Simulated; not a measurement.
# Se2Lu2F2, PBE0: a self-consistent calculation at fixed positions

Program: an electronic-structure code (development build), plane waves with its own PAW datasets. The cell is a known structure type with other elements put in, at an estimated volume. It was generated, and needn't be a real material.

## Input

Lengths are in Å, energies in eV and positions fractional. Keys for the starting density, mixing and convergence are left out.

```yaml
crystal:
  lattice:
    - [4.079513, 0.0, 0.0]
    - [-2.039756, 3.532967, 0.0]
    - [-2.039756, 1.177656, 8.42637]
  atoms:
    - { symbol: Se, position: [0.3911, 0.6089, 0.1733] }
    - { symbol: Se, position: [0.6089, 0.3911, 0.8267] }
    - { symbol: Lu, position: [0.5, 0.5, 0.5] }
    - { symbol: F, position: [0.1673, 0.8327, 0.5019] }
    - { symbol: F, position: [0.8327, 0.1673, 0.4981] }
    - { symbol: Lu, position: [0.0, 0.0, 0.0] }
kpoints:
  mp_grid: { grid: [3, 3, 1], shift: [0, 0, 0] }
magnetization:
  spin_polarized: false
scf:
  occupations: { method: fermi_dirac, width: 0.1142 }
hamiltonian:
  pseudopotentials: { kind: paw }
  xc: pbe0
basis:
  ecutwfc: 420
```

## Result

The hybrid ran on the mesh above. Its free energy and density were then corrected to a 5×5×2 mesh, by adding the change that a PBE run showed between the two meshes.

- Free energy: -42029.2619 eV per cell, -7004.8770 eV per atom (its zero depends on the PAW datasets)
- Valence electrons: 96
- k-points at the start of the run: 4
- Spin: not polarised

Electrons near each atom are the smooth valence density's integral over a sphere (radii in Å: Se 1.40, Lu 1.40, F 0.96). The spheres may overlap, only waves up to 11 Å⁻¹ are summed, and the values aren't ionic charges.

| Atom | Electrons |
|---|---|
| Se 1 | 15.26 |
| Se 2 | 15.26 |
| Lu 3 | 22.69 |
| F 4 | 6.77 |
| F 5 | 6.77 |
| Lu 6 | 22.80 |

Long-wave Fourier components of the smooth valence density, as its integral over the cell times exp(-iG·r), in electrons:

| h k l | d, Å | Re | Im |
|---|---|---|---|
| 0 0 1 | 8.426 | 0.47 | 0.00 |
| 0 0 2 | 4.213 | 37.6 | 0.00 |
| 0 1 0 | 3.499 | -12.7 | 0.00 |
| 1 0 0 | 3.499 | -12.7 | 0.00 |
| 1 -1 -1 | 3.499 | -12.7 | 0.00 |
| 0 1 1 | 3.402 | 35.4 | 0.00 |
| 1 -1 0 | 3.402 | 35.4 | 0.00 |
| 1 0 -1 | 3.402 | 35.4 | 0.00 |
| 0 1 -1 | 3.084 | 8.86 | 0.00 |
| 1 0 1 | 3.084 | 8.86 | 0.00 |
| 1 -1 -2 | 3.084 | 8.86 | 0.00 |
| 0 1 2 | 2.896 | 26.2 | 0.00 |
| 1 0 -2 | 2.896 | 26.2 | 0.00 |
| 1 -1 1 | 2.896 | 26.2 | 0.00 |

This state isn't known to be the ground state.
